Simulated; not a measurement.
# Sc12Sb4FeNi, a composed functional: a self-consistent calculation at fixed positions

Program: an electronic-structure code (development build), plane waves with its own PAW datasets. The cell is a crystal's, with a point defect. It was generated, and needn't be a real material.

## Input

Lengths are in Å, energies in eV and positions fractional. Keys for the starting density, mixing and convergence are left out.

```yaml
crystal:
  lattice:
    - [3.789455, 6.713036, -0.05954]
    - [-3.946182, 6.803522, 0.041894]
    - [-0.10527, -0.010573, 8.066565]
  atoms:
    - { symbol: Sc, position: [0.209976, 0.798374, 0.971773] }
    - { symbol: Sc, position: [0.273363, 0.741645, 0.500642] }
    - { symbol: Sc, position: [0.76213, 0.009082, 0.966456] }
    - { symbol: Sc, position: [0.807586, 0.983137, 0.508219] }
    - { symbol: Sc, position: [0.989118, 0.271872, 0.026827] }
    - { symbol: Sc, position: [0.002835, 0.208098, 0.495656] }
    - { symbol: Sb, position: [0.344026, 0.330178, 0.999189] }
    - { symbol: Sb, position: [0.329945, 0.334273, 0.493816] }
    - { symbol: Sb, position: [0.691307, 0.67118, 0.996176] }
    - { symbol: Sb, position: [0.63784, 0.692635, 0.495626] }
    - { symbol: Sc, position: [0.604538, 0.391601, 0.280412] }
    - { symbol: Sc, position: [0.599696, 0.388068, 0.760533] }
    - { symbol: Sc, position: [0.403863, 0.991895, 0.232138] }
    - { symbol: Sc, position: [0.405731, 0.994306, 0.750995] }
    - { symbol: Sc, position: [0.987299, 0.592378, 0.255675] }
    - { symbol: Sc, position: [0.002693, 0.61165, 0.737839] }
    - { symbol: Fe, position: [0.989115, 0.022695, 0.253328] }
    - { symbol: Ni, position: [0.010198, 0.008545, 0.759719] }
kpoints:
  mp_grid: { grid: [3, 3, 3], shift: [0.5, 0.5, 0.0] }
magnetization:
  spin_polarized: false
scf:
  occupations: { method: fermi_dirac, width: 0.042 }
  lower_state_search: "off"
hamiltonian:
  pseudopotentials: { kind: paw }
  xc: { exchange: { rpw86: 0.29, b88: 0.71 }, correlation: lda }
basis:
  ecutwfc: 420
```

## Result

- Free energy: -62708.2030 eV per cell, -3483.7891 eV per atom (its zero depends on the PAW datasets)
- Energy extrapolated to zero smearing: -62708.1225 eV per cell
- Valence electrons: 226
- k-points at the start of the run: 14
- Spin: not polarised

Electrons near each atom are the smooth valence density's integral over a sphere (radii in Å: Sc 1.40, Sb 1.40, Fe 1.40, Ni 1.38). The spheres may overlap, only waves up to 11 Å⁻¹ are summed, and the values aren't ionic charges.

| Atom | Electrons |
|---|---|
| Sc 1 | 9.63 |
| Sc 2 | 9.61 |
| Sc 3 | 9.62 |
| Sc 4 | 9.64 |
| Sc 5 | 9.58 |
| Sc 6 | 9.66 |
| Sb 7 | 13.33 |
| Sb 8 | 13.32 |
| Sb 9 | 13.38 |
| Sb 10 | 13.40 |
| Sc 11 | 9.47 |
| Sc 12 | 9.46 |
| Sc 13 | 9.44 |
| Sc 14 | 9.46 |
| Sc 15 | 9.45 |
| Sc 16 | 9.46 |
| Fe 17 | 15.65 |
| Ni 18 | 17.79 |

Long-wave Fourier components of the smooth valence density, as its integral over the cell times exp(-iG·r), in electrons:

| h k l | d, Å | Re | Im |
|---|---|---|---|
| 0 0 1 | 8.065 | -0.96 | 4.14 |
| 0 1 0 | 6.780 | 19.5 | -1.54 |
| 1 1 0 | 6.757 | 16.6 | -2.69 |
| 1 0 0 | 6.645 | 17.0 | 1.29 |
| 0 1 1 | 5.245 | -3.60 | 3.18 |
| 1 0 -1 | 5.190 | 1.21 | 1.88 |
| 1 1 -1 | 5.187 | -0.85 | -4.49 |
| 1 1 1 | 5.171 | -10.9 | 5.92 |
| 0 1 -1 | 5.136 | 6.72 | -8.83 |
| 1 0 1 | 5.069 | 5.09 | 3.64 |
| 0 0 2 | 4.032 | 14.7 | 9.18 |
| 1 2 0 | 3.932 | 43.8 | -16.2 |
| 1 -1 0 | 3.866 | 39.0 | -1.39 |
| 2 1 0 | 3.853 | 37.4 | 2.06 |

This state isn't known to be the ground state.
